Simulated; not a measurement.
# K2Yb2B2S8, r2SCAN: a self-consistent calculation at fixed positions

Program: an electronic-structure code (development build), plane waves with its own PAW datasets. The cell is a slab in vacuum. It was generated, and needn't be a real material.

## Input

Lengths are in Å, energies in eV and positions fractional. Keys for the starting density, mixing and convergence are left out.

```yaml
crystal:
  lattice:
    - [6.101881, 0.0, 0.0]
    - [0.010075, 6.330696, 0.0]
    - [0.0, 0.0, 15.476897]
  atoms:
    - { symbol: K, position: [0.081355, 0.189465, 0.226819] }
    - { symbol: K, position: [0.593481, 0.686865, 0.160786] }
    - { symbol: Yb, position: [0.843573, 0.169846, 0.472662] }
    - { symbol: Yb, position: [0.420663, 0.667646, 0.423644] }
    - { symbol: B, position: [0.91823, 0.706111, 0.361899] }
    - { symbol: B, position: [0.760859, 0.205995, 0.02457] }
    - { symbol: S, position: [0.731592, 0.439508, 0.344832] }
    - { symbol: S, position: [0.948453, 0.937569, 0.039605] }
    - { symbol: S, position: [0.693246, 0.941349, 0.338121] }
    - { symbol: S, position: [0.981957, 0.433864, 0.047464] }
    - { symbol: S, position: [0.498748, 0.202926, 0.108002] }
    - { symbol: S, position: [0.181442, 0.702028, 0.281276] }
    - { symbol: S, position: [0.029561, 0.758465, 0.483638] }
    - { symbol: S, position: [0.232667, 0.257151, 0.413327] }
kpoints:
  mp_grid: { grid: [3, 3, 1], shift: [0.0, 0.0, 0.0] }
magnetization:
  spin_polarized: false
scf:
  occupations: { method: fermi_dirac }
  lower_state_search: standard
hamiltonian:
  pseudopotentials: { kind: paw }
  xc: r2scan
basis:
  ecutwfc: 500
```

## Result

- Free energy: -38265.8125 eV per cell, -2733.2723 eV per atom (its zero depends on the PAW datasets)
- Energy extrapolated to zero smearing: -38265.5196 eV per cell
- Valence electrons: 120
- k-points at the start of the run: 5
- Spin: not polarised

Electrons near each atom are the smooth valence density's integral over a sphere (radii in Å: K 1.40, Yb 1.40, B 1.15, S 1.32). The spheres may overlap, only waves up to 11 Å⁻¹ are summed, and the values aren't ionic charges.

| Atom | Electrons |
|---|---|
| K 1 | 7.84 |
| K 2 | 7.82 |
| Yb 3 | 22.00 |
| Yb 4 | 22.02 |
| B 5 | 2.76 |
| B 6 | 2.49 |
| S 7 | 5.39 |
| S 8 | 5.06 |
| S 9 | 5.39 |
| S 10 | 5.09 |
| S 11 | 5.14 |
| S 12 | 5.34 |
| S 13 | 5.40 |
| S 14 | 5.23 |

Long-wave Fourier components of the smooth valence density, as its integral over the cell times exp(-iG·r), in electrons:

| h k l | d, Å | Re | Im |
|---|---|---|---|
| 0 0 1 | 15.477 | -39.5 | -59.6 |
| 0 0 2 | 7.738 | 33.2 | 25.3 |
| 0 1 0 | 6.331 | -0.30 | -0.29 |
| 1 0 0 | 6.102 | 5.75 | 12.5 |
| 0 1 1 | 5.859 | 5.76 | -0.50 |
| 0 1 -1 | 5.859 | -4.22 | -8.14 |
| 1 0 1 | 5.677 | 3.07 | 1.35 |
| 1 0 -1 | 5.677 | 1.14 | -5.70 |
| 0 0 3 | 5.159 | -15.0 | -41.5 |
| 0 1 2 | 4.900 | -5.50 | -13.8 |
| 0 1 -2 | 4.900 | 14.2 | -2.44 |
| 1 0 2 | 4.792 | 10.1 | 6.85 |
| 1 0 -2 | 4.792 | 4.07 | 17.8 |
| 1 1 0 | 4.397 | 31.6 | -12.4 |

This state isn't known to be the ground state.
